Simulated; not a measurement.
# S4Tl3Ta, r2SCAN with spin-orbit coupling: a self-consistent calculation at fixed positions

Program: an electronic-structure code (development build), plane waves with its own PAW datasets. The cell is strained, with displaced atoms. It was generated, and needn't be a real material.

## Input

Lengths are in Å, energies in eV and positions fractional. Keys for the starting density, mixing and convergence are left out.

```yaml
crystal:
  lattice:
    - [-3.824373, 3.887624, 4.010902]
    - [3.68774, -3.975783, 3.962428]
    - [3.864765, 4.016175, -4.099061]
  atoms:
    - { symbol: S, position: [0.347241, 0.350411, 0.34975] }
    - { symbol: S, position: [0.638274, 0.008042, 0.99692] }
    - { symbol: S, position: [0.987555, 0.977638, 0.612245] }
    - { symbol: S, position: [0.006918, 0.658795, 0.010754] }
    - { symbol: Tl, position: [0.011821, 0.490611, 0.493254] }
    - { symbol: Tl, position: [0.514788, 0.025959, 0.493456] }
    - { symbol: Tl, position: [0.514899, 0.4952, 0.997952] }
    - { symbol: Ta, position: [0.014346, 0.008079, 0.003377] }
kpoints:
  mp_grid: { grid: [3, 4, 4], shift: [0.0, 0.5, 0.5] }
magnetization:
  noncollinear: true
  spin_orbit: true
scf:
  occupations: { method: methfessel_paxton, width: 0.023 }
hamiltonian:
  pseudopotentials: { kind: paw_fr }
  xc: r2scan
basis:
  ecutwfc: 500
```

## Result

- Free energy: -47824.4908 eV per cell, -5978.0614 eV per atom (its zero depends on the PAW datasets)
- Energy extrapolated to zero smearing: -47824.4908 eV per cell
- Valence electrons: 76
- k-points at the start of the run: 24
- Spin: spinor wavefunctions, with every site's spin moment under 0.01 μB

Electrons near each atom are the smooth valence density's integral over a sphere (radii in Å: S 1.32, Tl 1.40, Ta 1.40). The spheres may overlap, only waves up to 11 Å⁻¹ are summed, and the values aren't ionic charges.

| Atom | Electrons |
|---|---|
| S 1 | 5.37 |
| S 2 | 5.19 |
| S 3 | 5.18 |
| S 4 | 5.29 |
| Tl 5 | 11.17 |
| Tl 6 | 11.14 |
| Tl 7 | 11.13 |
| Ta 8 | 11.06 |

Long-wave Fourier components of the smooth valence density, as the integral over the cell of the density times exp(-iG·r), in electrons:

| h k l | d, Å | Re | Im |
|---|---|---|---|
| 0 1 -1 | 5.673 | 3.53 | 1.73 |
| 1 0 -1 | 5.579 | 2.85 | 0.76 |
| 1 0 0 | 5.550 | 3.55 | 0.17 |
| 0 0 1 | 5.486 | 2.81 | -1.91 |
| 1 -1 0 | 5.432 | 3.24 | -1.62 |
| 0 1 0 | 5.387 | 3.73 | -2.51 |
| 1 1 -1 | 3.984 | 25.4 | -4.62 |
| 1 -1 1 | 3.951 | 24.5 | -2.02 |
| 1 -1 -1 | 3.774 | 23.9 | -2.16 |
| 1 1 -2 | 3.288 | -0.87 | 9.97 |
| 0 1 -2 | 3.259 | -1.42 | 5.91 |
| 2 0 -1 | 3.228 | -1.61 | -7.26 |
| 1 -2 1 | 3.198 | -2.58 | 11.3 |
| 0 2 -1 | 3.197 | -1.56 | -6.02 |

This state isn't known to be the ground state.
